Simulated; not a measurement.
# HfP, PBE: a self-consistent calculation at fixed positions

Program: an electronic-structure code (development build), plane waves with its own PAW datasets. The cell is a known structure type with other elements put in, at an estimated volume, with no exact symmetry. It was generated, and needn't be a real material.

## Input

Lengths are in Å, energies in eV and positions fractional. Keys for the starting density, mixing and convergence are left out.

```yaml
crystal:
  lattice:
    - [-0.04089729, 2.61007226, 2.66289156]
    - [2.71212016, -0.11138814, 2.73338139]
    - [2.79114167, 2.75958462, -0.19040965]
  atoms:
    - { symbol: Hf, position: [0.014336, 0.000549, 0.987609] }
    - { symbol: P, position: [0.490703, 0.509728, 0.506675] }
kpoints:
  mp_grid: { grid: [6, 6, 5], shift: [0.0, 0.5, 0.0] }
magnetization:
  spin_polarized: false
scf:
  occupations: { method: fermi_dirac }
  lower_state_search: "off"
hamiltonian:
  pseudopotentials: { kind: paw }
  xc: pbe
basis:
  ecutwfc: 420
```

## Result

- Free energy: -16479.0683 eV per cell, -8239.5341 eV per atom (its zero depends on the PAW datasets)
- Energy extrapolated to zero smearing: -16479.0489 eV per cell
- Valence electrons: 31
- k-points at the start of the run: 90
- Spin: not polarised

Electrons near each atom are the smooth valence density's integral over a sphere (radii in Å: Hf 1.40, P 1.39). The spheres may overlap, only waves up to 11 Å⁻¹ are summed, and the values aren't ionic charges.

| Atom | Electrons |
|---|---|
| Hf 1 | 23.77 |
| P 2 | 4.65 |

Long-wave Fourier components of the smooth valence density, as the integral over the cell of the density times exp(-iG·r), in electrons:

| h k l | d, Å | Re | Im |
|---|---|---|---|
| 0 0 1 | 3.356 | 16.2 | 1.56 |
| 0 1 0 | 3.233 | 16.0 | 0.08 |
| 1 0 0 | 3.123 | 15.7 | -1.73 |
| 1 1 1 | 3.063 | 15.6 | -0.18 |
| 1 1 0 | 2.782 | 17.8 | -1.54 |
| 0 1 1 | 2.770 | 17.8 | 1.07 |
| 1 0 1 | 2.731 | 17.6 | -0.17 |
| 0 1 -1 | 2.047 | 12.8 | -1.02 |
| 1 0 -1 | 2.006 | 12.3 | -1.99 |
| 1 1 2 | 1.956 | 12.0 | 0.70 |
| 1 -1 0 | 1.934 | 11.8 | -0.97 |
| 1 2 1 | 1.923 | 11.8 | -0.25 |
| 2 1 1 | 1.864 | 11.2 | -1.17 |
| 1 1 -1 | 1.742 | 10.1 | -1.74 |

This state isn't known to be the ground state.
